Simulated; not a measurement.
# YbOs2Si2, PBE: a self-consistent calculation at fixed positions

Program: an electronic-structure code (development build), plane waves with its own PAW datasets. The cell is disordered. It was generated, and needn't be a real material.

## Input

Lengths are in Å, energies in eV and positions fractional. Keys for the starting density, mixing and convergence are left out.

```yaml
crystal:
  lattice:
    - [3.82575, -0.301725, -0.444642]
    - [0.867408, 4.955651, 0.945125]
    - [-0.26996, 0.468303, 4.747064]
  atoms:
    - { symbol: Yb, position: [0.370875, 0.599068, 0.989106] }
    - { symbol: Os, position: [0.806032, 0.449035, 0.605011] }
    - { symbol: Os, position: [0.349582, 0.114602, 0.588566] }
    - { symbol: Si, position: [0.909767, 0.818513, 0.232799] }
    - { symbol: Si, position: [0.930482, 0.242572, 0.133381] }
kpoints:
  mp_grid: { grid: [5, 4, 4], shift: [0.5, 0.5, 0.0] }
magnetization:
  spin_polarized: false
scf:
  occupations: { method: fermi_dirac }
  lower_state_search: "off"
hamiltonian:
  pseudopotentials: { kind: paw }
  xc: pbe
basis:
  ecutwfc: 420
```

## Result

- Free energy: -37831.9191 eV per cell, -7566.3838 eV per atom (its zero depends on the PAW datasets)
- Energy extrapolated to zero smearing: -37831.8236 eV per cell
- Valence electrons: 64
- k-points at the start of the run: 40
- Spin: not polarised

Electrons near each atom are the smooth valence density's integral over a sphere (radii in Å: Yb 1.40, Os 1.40, Si 1.40). The spheres may overlap, only waves up to 11 Å⁻¹ are summed, and the values aren't ionic charges.

| Atom | Electrons |
|---|---|
| Yb 1 | 22.46 |
| Os 2 | 15.02 |
| Os 3 | 14.76 |
| Si 4 | 3.76 |
| Si 5 | 4.01 |

Long-wave Fourier components of the smooth valence density, as its integral over the cell times exp(-iG·r), in electrons:

| h k l | d, Å | Re | Im |
|---|---|---|---|
| 0 1 0 | 4.892 | -17.9 | -0.79 |
| 0 0 1 | 4.504 | 1.44 | 11.4 |
| 0 1 1 | 3.921 | -8.17 | 15.0 |
| 1 0 0 | 3.772 | -12.2 | -10.3 |
| 1 0 -1 | 3.237 | -9.16 | -8.73 |
| 1 1 0 | 3.186 | 7.39 | -8.47 |
| 0 1 -1 | 2.922 | -16.3 | 19.0 |
| 1 -1 -1 | 2.831 | -2.12 | 31.8 |
| 1 -1 0 | 2.821 | -1.76 | 0.90 |
| 1 0 1 | 2.638 | -7.98 | -13.5 |
| 1 1 1 | 2.618 | 27.2 | 6.80 |
| 1 1 -1 | 2.585 | 15.7 | 13.1 |
| 0 2 1 | 2.466 | 1.30 | -5.92 |
| 0 2 0 | 2.446 | 10.3 | -16.0 |

This state isn't known to be the ground state.
